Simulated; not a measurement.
# Ni2O4H4, r2SCAN +U: a self-consistent calculation at fixed positions

Program: an electronic-structure code (development build), plane waves with its own PAW datasets. The cell is a known structure type with other elements put in, at an estimated volume. It was generated, and needn't be a real material.

## Input

Lengths are in Å, energies in eV and positions fractional. Keys for the starting density, mixing and convergence are left out.

```yaml
crystal:
  lattice:
    - [1.50199721, 2.60153321, 0.0]
    - [-3.00399443, 5.20306641, 0.0]
    - [0.0, 0.0, 4.55666285]
  atoms:
    - { symbol: Ni, position: [0.0, 0.0, 0.0], spin: -0.45 }
    - { symbol: Ni, position: [0.0, 0.5, 0.0], spin: -0.45 }
    - { symbol: O, position: [0.3333, 0.1667, 0.2216] }
    - { symbol: O, position: [0.3333, 0.6667, 0.2216] }
    - { symbol: O, position: [0.6667, 0.3333, 0.7784] }
    - { symbol: O, position: [0.6667, 0.8333, 0.7784] }
    - { symbol: H, position: [0.3333, 0.1667, 0.4303] }
    - { symbol: H, position: [0.3333, 0.6667, 0.4303] }
    - { symbol: H, position: [0.6667, 0.3333, 0.5697] }
    - { symbol: H, position: [0.6667, 0.8333, 0.5697] }
kpoints:
  mp_grid: { grid: [7, 4, 4], shift: [0.5, 0.0, 0.5] }
magnetization:
  spin_polarized: true
scf:
  occupations: { method: fermi_dirac }
hamiltonian:
  pseudopotentials: { kind: paw }
  xc: r2scan
  hubbard:
    projectors: all-electron-ortho-atomic
    sites: [{ species: Ni, l: d, u: 3.3, j: 0.75 }]
basis:
  ecutwfc: 500
```

## Result

- Free energy: -14028.8147 eV per cell, -1402.8815 eV per atom (its zero depends on the PAW datasets)
- Energy extrapolated to zero smearing: -14028.8147 eV per cell
- Valence electrons: 64
- k-points at the start of the run: 56
- Spin: collinear
- Total spin moment of the cell: about -4.0 μB

Electrons near each atom are the smooth valence density's integral over a sphere (radii in Å: Ni 1.38, O 0.95, H 0.66). The spheres may overlap, only waves up to 11 Å⁻¹ are summed, and the values aren't ionic charges. The spin moments are the program's own, from other spheres that don't overlap.

| Atom | Electrons | Spin moment, μB |
|---|---|---|
| Ni 1 | 17.95 | -1.71 |
| Ni 2 | 17.95 | -1.71 |
| O 3 | 5.97 | -0.05 |
| O 4 | 5.97 | -0.05 |
| O 5 | 5.97 | -0.05 |
| O 6 | 5.97 | -0.05 |
| H 7 | 1.11 | 0.00 |
| H 8 | 1.11 | 0.00 |
| H 9 | 1.11 | 0.00 |
| H 10 | 1.11 | 0.00 |

Long-wave Fourier components of the smooth valence density, as its integral over the cell times exp(-iG·r), in electrons:

| h k l | d, Å | Re | Im |
|---|---|---|---|
| 0 0 1 | 4.557 | 32.4 | 0.00 |
| 0 2 0 | 2.602 | 16.0 | 0.00 |
| 1 0 0 | 2.602 | 16.1 | 0.00 |
| 1 2 0 | 2.602 | 16.1 | 0.00 |
| 0 0 2 | 2.278 | 10.3 | 0.00 |
| 0 2 1 | 2.259 | 9.71 | 0.00 |
| 0 2 -1 | 2.259 | 35.2 | 0.00 |
| 1 0 1 | 2.259 | 9.70 | 0.00 |
| 1 0 -1 | 2.259 | 35.2 | 0.00 |
| 1 2 1 | 2.259 | 35.2 | 0.00 |
| 1 2 -1 | 2.259 | 9.70 | 0.00 |
| 0 2 2 | 1.714 | 20.4 | 0.00 |
| 0 2 -2 | 1.714 | 24.5 | 0.00 |
| 1 0 2 | 1.714 | 20.4 | 0.00 |

This state isn't known to be the ground state.
